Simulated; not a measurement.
# Ba2FeUO6, PBE: a self-consistent calculation at fixed positions

Program: an electronic-structure code (development build), plane waves with its own PAW datasets. The cell matches entry 1001094 of the Crystallography Open Database, at 1.012 times its volume per atom.

## Input

Lengths are in Å, energies in eV and positions fractional. Keys for the starting density, mixing and convergence are left out.

```yaml
crystal:
  lattice:
    - [0.0, 4.19661, 4.19661]
    - [4.19661, 0.0, 4.19661]
    - [4.19661, 4.19661, 0.0]
  atoms:
    - { symbol: Ba, position: [0.25, 0.25, 0.25] }
    - { symbol: Ba, position: [0.75, 0.75, 0.75] }
    - { symbol: Fe, position: [0.5, 0.5, 0.5] }
    - { symbol: U, position: [0.0, 0.0, 0.0] }
    - { symbol: O, position: [0.741, 0.259, 0.259] }
    - { symbol: O, position: [0.259, 0.741, 0.259] }
    - { symbol: O, position: [0.259, 0.741, 0.741] }
    - { symbol: O, position: [0.741, 0.259, 0.741] }
    - { symbol: O, position: [0.259, 0.259, 0.741] }
    - { symbol: O, position: [0.741, 0.741, 0.259] }
kpoints:
  mp_grid: { grid: [4, 4, 4], shift: [0.0, 0.0, 0.0] }
magnetization:
  spin_polarized: false
scf:
  occupations: { method: fermi_dirac }
  lower_state_search: "off"
hamiltonian:
  pseudopotentials: { kind: paw }
  xc: pbe
basis:
  ecutwfc: 420
```

## Result

- Free energy: -33886.0760 eV per cell, -3388.6076 eV per atom (its zero depends on the PAW datasets)
- Energy extrapolated to zero smearing: -33885.9832 eV per cell
- Valence electrons: 86
- k-points at the start of the run: 8
- Spin: not polarised

Electrons near each atom are the smooth valence density's integral over a sphere (radii in Å: Ba 1.40, Fe 1.40, U 1.40, O 0.95). The spheres may overlap, only waves up to 11 Å⁻¹ are summed, and the values aren't ionic charges.

| Atom | Electrons |
|---|---|
| Ba 1 | 7.36 |
| Ba 2 | 7.36 |
| Fe 3 | 16.05 |
| U 4 | 11.26 |
| O 5 | 5.65 |
| O 6 | 5.65 |
| O 7 | 5.65 |
| O 8 | 5.65 |
| O 9 | 5.65 |
| O 10 | 5.65 |

Long-wave Fourier components of the smooth valence density, as the integral over the cell of the density times exp(-iG·r), in electrons:

| h k l | d, Å | Re | Im |
|---|---|---|---|
| 0 0 1 | 4.846 | -6.21 | 0.00 |
| 0 1 0 | 4.846 | -6.21 | 0.00 |
| 1 0 0 | 4.846 | -6.21 | 0.00 |
| 1 1 1 | 4.846 | -6.21 | 0.00 |
| 0 1 1 | 4.197 | 21.0 | 0.00 |
| 1 0 1 | 4.197 | 21.0 | 0.00 |
| 1 1 0 | 4.197 | 21.0 | 0.00 |
| 0 1 -1 | 2.967 | 14.4 | 0.00 |
| 1 0 -1 | 2.967 | 14.4 | 0.00 |
| 1 1 2 | 2.967 | 14.4 | 0.00 |
| 1 2 1 | 2.967 | 14.4 | 0.00 |
| 1 -1 0 | 2.967 | 14.4 | 0.00 |
| 2 1 1 | 2.967 | 14.4 | 0.00 |
| 0 1 2 | 2.531 | -5.88 | 0.00 |

This state isn't known to be the ground state. Spin polarisation was switched off, and a magnetic state may lie much lower.
